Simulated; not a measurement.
# O10Ca2Ge4, PBE: a self-consistent calculation at fixed positions

Program: an electronic-structure code (development build), plane waves with its own PAW datasets. The cell is disordered. It was generated, and needn't be a real material.

## Input

Lengths are in Å, energies in eV and positions fractional. Keys for the starting density, mixing and convergence are left out.

```yaml
crystal:
  lattice:
    - [5.809561, -0.565036, -0.161335]
    - [0.307155, 6.231872, -0.338961]
    - [0.150805, -0.800572, 5.655019]
  atoms:
    - { symbol: O, position: [0.547681, 0.169469, 0.220105] }
    - { symbol: O, position: [0.454936, 0.00227, 0.443962] }
    - { symbol: Ca, position: [0.677914, 0.643911, 0.441455] }
    - { symbol: Ca, position: [0.530854, 0.417651, 0.898652] }
    - { symbol: Ge, position: [0.175015, 0.242602, 0.547721] }
    - { symbol: O, position: [0.144971, 0.199921, 0.92973] }
    - { symbol: O, position: [0.380248, 0.009077, 0.838998] }
    - { symbol: Ge, position: [0.962315, 0.776692, 0.047377] }
    - { symbol: O, position: [0.240944, 0.066519, 0.174295] }
    - { symbol: O, position: [0.945691, 0.493542, 0.741316] }
    - { symbol: O, position: [0.345415, 0.797126, 0.025933] }
    - { symbol: O, position: [0.827191, 0.066517, 0.291906] }
    - { symbol: O, position: [0.25903, 0.76392, 0.536602] }
    - { symbol: O, position: [0.018514, 0.917403, 0.460368] }
    - { symbol: Ge, position: [0.817057, 0.037569, 0.792109] }
    - { symbol: Ge, position: [0.142646, 0.490068, 0.243516] }
kpoints:
  mp_grid: { grid: [3, 3, 3], shift: [0.0, 0.5, 0.5] }
magnetization:
  spin_polarized: false
scf:
  occupations: { method: fermi_dirac }
  lower_state_search: "off"
hamiltonian:
  pseudopotentials: { kind: paw }
  xc: pbe
basis:
  ecutwfc: 420
```

## Result

- Free energy: -26459.3245 eV per cell, -1653.7078 eV per atom (its zero depends on the PAW datasets)
- Energy extrapolated to zero smearing: -26459.1555 eV per cell
- Valence electrons: 136
- k-points at the start of the run: 14
- Spin: not polarised

Electrons near each atom are the smooth valence density's integral over a sphere (radii in Å: O 0.95, Ca 1.40, Ge 1.40). The spheres may overlap, only waves up to 11 Å⁻¹ are summed, and the values aren't ionic charges.

| Atom | Electrons |
|---|---|
| O 1 | 5.34 |
| O 2 | 5.32 |
| Ca 3 | 8.43 |
| Ca 4 | 8.46 |
| Ge 5 | 12.82 |
| O 6 | 5.47 |
| O 7 | 5.34 |
| Ge 8 | 12.87 |
| O 9 | 5.38 |
| O 10 | 5.49 |
| O 11 | 5.38 |
| O 12 | 5.41 |
| O 13 | 5.38 |
| O 14 | 5.48 |
| Ge 15 | 12.69 |
| Ge 16 | 12.80 |

Long-wave Fourier components of the smooth valence density, as its integral over the cell times exp(-iG·r), in electrons:

| h k l | d, Å | Re | Im |
|---|---|---|---|
| 0 1 0 | 6.126 | 17.0 | -3.05 |
| 1 0 0 | 5.833 | 17.8 | -15.1 |
| 0 0 1 | 5.607 | 1.97 | -4.41 |
| 0 1 -1 | 4.599 | -6.71 | -0.81 |
| 1 -1 0 | 4.322 | 6.77 | -1.05 |
| 1 1 0 | 4.133 | -10.1 | 8.81 |
| 1 0 1 | 4.050 | -8.49 | 2.45 |
| 1 0 -1 | 4.035 | 9.80 | 4.53 |
| 0 1 1 | 3.790 | 7.13 | 9.02 |
| 1 -1 1 | 3.677 | -6.19 | -5.00 |
| 1 1 -1 | 3.549 | -1.04 | 7.26 |
| 1 -1 -1 | 3.215 | -0.22 | -15.7 |
| 1 1 1 | 3.142 | 18.1 | 18.7 |
| 0 2 0 | 3.063 | 8.31 | -7.55 |

This state isn't known to be the ground state.
